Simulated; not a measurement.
# PY, r2SCAN: a self-consistent calculation at fixed positions

Program: an electronic-structure code (development build), plane waves with its own PAW datasets. The cell is a known structure type with other elements put in, at an estimated volume, with no exact symmetry. It was generated, and needn't be a real material.

## Input

Lengths are in Å, energies in eV and positions fractional. Keys for the starting density, mixing and convergence are left out.

```yaml
crystal:
  lattice:
    - [-0.00613703, 2.82760095, 2.84075653]
    - [2.82478104, -0.00077852, 2.83539802]
    - [2.83001574, 2.82747714, -0.00601322]
  atoms:
    - { symbol: P, position: [0.939069, 0.021399, 0.91146] }
    - { symbol: "Y", position: [0.492394, 0.443054, 0.526688] }
kpoints:
  mp_grid: { grid: [6, 6, 6], shift: [0.0, 0.0, 0.0] }
magnetization:
  spin_polarized: false
scf:
  occupations: { method: gaussian, width: 0.0127 }
  lower_state_search: "off"
hamiltonian:
  pseudopotentials: { kind: paw }
  xc: r2scan
basis:
  ecutwfc: 500
```

## Result

- Free energy: -4621.8106 eV per cell, -2310.9053 eV per atom (its zero depends on the PAW datasets)
- Energy extrapolated to zero smearing: -4621.8106 eV per cell
- Valence electrons: 16
- k-points at the start of the run: 112
- Spin: not polarised

Electrons near each atom are the smooth valence density's integral over a sphere (radii in Å: P 1.39, Y 1.40). The spheres may overlap, only waves up to 11 Å⁻¹ are summed, and the values aren't ionic charges.

| Atom | Electrons |
|---|---|
| P 1 | 4.81 |
| Y 2 | 9.00 |

Long-wave Fourier components of the smooth valence density, as its integral over the cell times exp(-iG·r), in electrons:

| h k l | d, Å | Re | Im |
|---|---|---|---|
| 1 0 0 | 3.276 | -3.67 | 0.58 |
| 0 0 1 | 3.276 | -3.79 | 2.20 |
| 0 1 0 | 3.268 | -3.16 | -2.34 |
| 1 1 1 | 3.267 | -4.05 | 0.29 |
| 1 1 0 | 2.841 | 6.16 | 2.35 |
| 0 1 1 | 2.830 | 6.33 | 1.62 |
| 1 0 1 | 2.828 | 5.69 | 0.78 |
| 1 0 -1 | 2.009 | 3.13 | 0.56 |
| 0 1 -1 | 2.005 | 2.66 | 1.22 |
| 2 1 1 | 2.004 | 2.78 | 1.07 |
| 1 2 1 | 2.001 | 2.60 | 1.79 |
| 1 -1 0 | 2.001 | 2.89 | -0.69 |
| 1 1 2 | 2.000 | 2.85 | 0.48 |
| 1 1 -1 | 1.714 | -1.77 | -1.10 |

This state isn't known to be the ground state.
